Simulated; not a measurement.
# Ag6S2I2, a composed functional: a self-consistent calculation at fixed positions

Program: an electronic-structure code (development build), plane waves with its own PAW datasets. The cell is strained, with displaced atoms. It was generated, and needn't be a real material.

## Input

Lengths are in Å, energies in eV and positions fractional. Keys for the starting density, mixing and convergence are left out.

```yaml
crystal:
  lattice:
    - [4.9062, 0.051439, -4.864203]
    - [-0.038837, 4.876935, -0.090276]
    - [4.850843, -0.129114, 4.808846]
  atoms:
    - { symbol: Ag, position: [0.297574, 0.922652, 0.247849] }
    - { symbol: Ag, position: [0.757299, 0.873878, 0.792036] }
    - { symbol: Ag, position: [0.047118, 0.539208, 0.952809] }
    - { symbol: Ag, position: [0.557932, 0.551246, 0.458182] }
    - { symbol: Ag, position: [0.178315, 0.985336, 0.685653] }
    - { symbol: Ag, position: [0.661433, 0.041158, 0.201005] }
    - { symbol: S, position: [0.986483, 0.991302, 0.032909] }
    - { symbol: S, position: [0.506606, 0.995862, 0.524287] }
    - { symbol: I, position: [0.019231, 0.493189, 0.537399] }
    - { symbol: I, position: [0.485288, 0.482614, 0.019006] }
kpoints:
  mp_grid: { grid: [3, 4, 3], shift: [0.0, 0.0, 0.5] }
magnetization:
  spin_polarized: false
scf:
  occupations: { method: fermi_dirac }
  lower_state_search: "off"
hamiltonian:
  pseudopotentials: { kind: paw }
  xc: { exchange: r2scan, correlation: pbesol }
basis:
  ecutwfc: 500
```

## Result

- Free energy: -62568.1779 eV per cell, -6256.8178 eV per atom (its zero depends on the PAW datasets)
- Energy extrapolated to zero smearing: -62568.1778 eV per cell
- Valence electrons: 160
- k-points at the start of the run: 19
- Spin: not polarised

Electrons near each atom are the smooth valence density's integral over a sphere (radii in Å: Ag 1.40, S 1.32, I 1.40). The spheres may overlap, only waves up to 11 Å⁻¹ are summed, and the values aren't ionic charges.

| Atom | Electrons |
|---|---|
| Ag 1 | 18.10 |
| Ag 2 | 18.09 |
| Ag 3 | 18.13 |
| Ag 4 | 18.13 |
| Ag 5 | 18.04 |
| Ag 6 | 18.15 |
| S 7 | 5.57 |
| S 8 | 5.65 |
| I 9 | 15.15 |
| I 10 | 15.15 |

Long-wave Fourier components of the smooth valence density, as its integral over the cell times exp(-iG·r), in electrons:

| h k l | d, Å | Re | Im |
|---|---|---|---|
| 1 0 0 | 6.908 | -5.57 | -1.59 |
| 0 0 1 | 6.827 | 3.29 | 0.83 |
| 1 0 1 | 4.878 | 4.60 | 35.8 |
| 0 1 0 | 4.874 | 7.84 | 23.6 |
| 1 0 -1 | 4.834 | 7.38 | -27.0 |
| 0 1 -1 | 4.039 | 9.06 | 4.74 |
| 1 1 0 | 4.011 | -5.53 | 0.09 |
| 1 -1 0 | 3.954 | -4.87 | -2.00 |
| 0 1 1 | 3.898 | -6.88 | -5.90 |
| 1 1 -1 | 3.498 | 4.48 | 41.1 |
| 1 -1 1 | 3.476 | 1.05 | 30.5 |
| 2 0 0 | 3.454 | 10.5 | -31.4 |
| 1 1 1 | 3.420 | -3.99 | 15.7 |
| 0 0 2 | 3.413 | 3.80 | -6.76 |

This state isn't known to be the ground state.
